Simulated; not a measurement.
# Au2Sr2Sb2, PBE: a self-consistent calculation at fixed positions

Program: an electronic-structure code (development build), plane waves with its own PAW datasets. The cell is strained, with displaced atoms. It was generated, and needn't be a real material.

## Input

Lengths are in Å, energies in eV and positions fractional. Keys for the starting density, mixing and convergence are left out.

```yaml
crystal:
  lattice:
    - [2.349682, 3.994845, 0.004773]
    - [-2.3453, 3.992315, 0.0138]
    - [-0.016802, 0.01996, 8.747494]
  atoms:
    - { symbol: Au, position: [0.028889, 0.067025, 0.992384] }
    - { symbol: Au, position: [0.006137, 0.973933, 0.48348] }
    - { symbol: Sr, position: [0.343808, 0.358315, 0.215334] }
    - { symbol: Sr, position: [0.698226, 0.716386, 0.73269] }
    - { symbol: Sb, position: [0.397122, 0.334832, 0.754605] }
    - { symbol: Sb, position: [0.72527, 0.66446, 0.256661] }
kpoints:
  mp_grid: { grid: [5, 5, 2], shift: [0.0, 0.0, 0.5] }
magnetization:
  spin_polarized: false
scf:
  occupations: { method: fermi_dirac }
  lower_state_search: "off"
hamiltonian:
  pseudopotentials: { kind: paw }
  xc: pbe
basis:
  ecutwfc: 420
```

## Result

- Free energy: -46353.3537 eV per cell, -7725.5590 eV per atom (its zero depends on the PAW datasets)
- Energy extrapolated to zero smearing: -46353.2970 eV per cell
- Valence electrons: 88
- k-points at the start of the run: 25
- Spin: not polarised

Electrons near each atom are the smooth valence density's integral over a sphere (radii in Å: Au 1.40, Sr 1.40, Sb 1.40). The spheres may overlap, only waves up to 11 Å⁻¹ are summed, and the values aren't ionic charges.

| Atom | Electrons |
|---|---|
| Au 1 | 17.70 |
| Au 2 | 17.67 |
| Sr 3 | 8.38 |
| Sr 4 | 8.39 |
| Sb 5 | 13.31 |
| Sb 6 | 13.29 |

Long-wave Fourier components of the smooth valence density, as the integral over the cell of the density times exp(-iG·r), in electrons:

| h k l | d, Å | Re | Im |
|---|---|---|---|
| 0 0 1 | 8.747 | 0.85 | -0.83 |
| 0 0 2 | 4.374 | -5.74 | 1.87 |
| 1 0 0 | 4.049 | 12.8 | 1.75 |
| 0 1 0 | 4.045 | 11.1 | -2.34 |
| 1 1 0 | 3.994 | 9.41 | 0.24 |
| 0 1 1 | 3.680 | 6.88 | -8.42 |
| 1 0 -1 | 3.676 | -7.30 | 2.00 |
| 1 0 1 | 3.673 | 5.65 | -10.3 |
| 0 1 -1 | 3.664 | -9.89 | -11.5 |
| 1 1 1 | 3.639 | -9.84 | -4.70 |
| 1 1 -1 | 3.627 | 6.29 | -10.0 |
| 0 1 2 | 2.978 | 33.7 | 0.14 |
| 1 0 -2 | 2.973 | 35.6 | -11.0 |
| 1 0 2 | 2.970 | 34.1 | -2.34 |

This state isn't known to be the ground state.
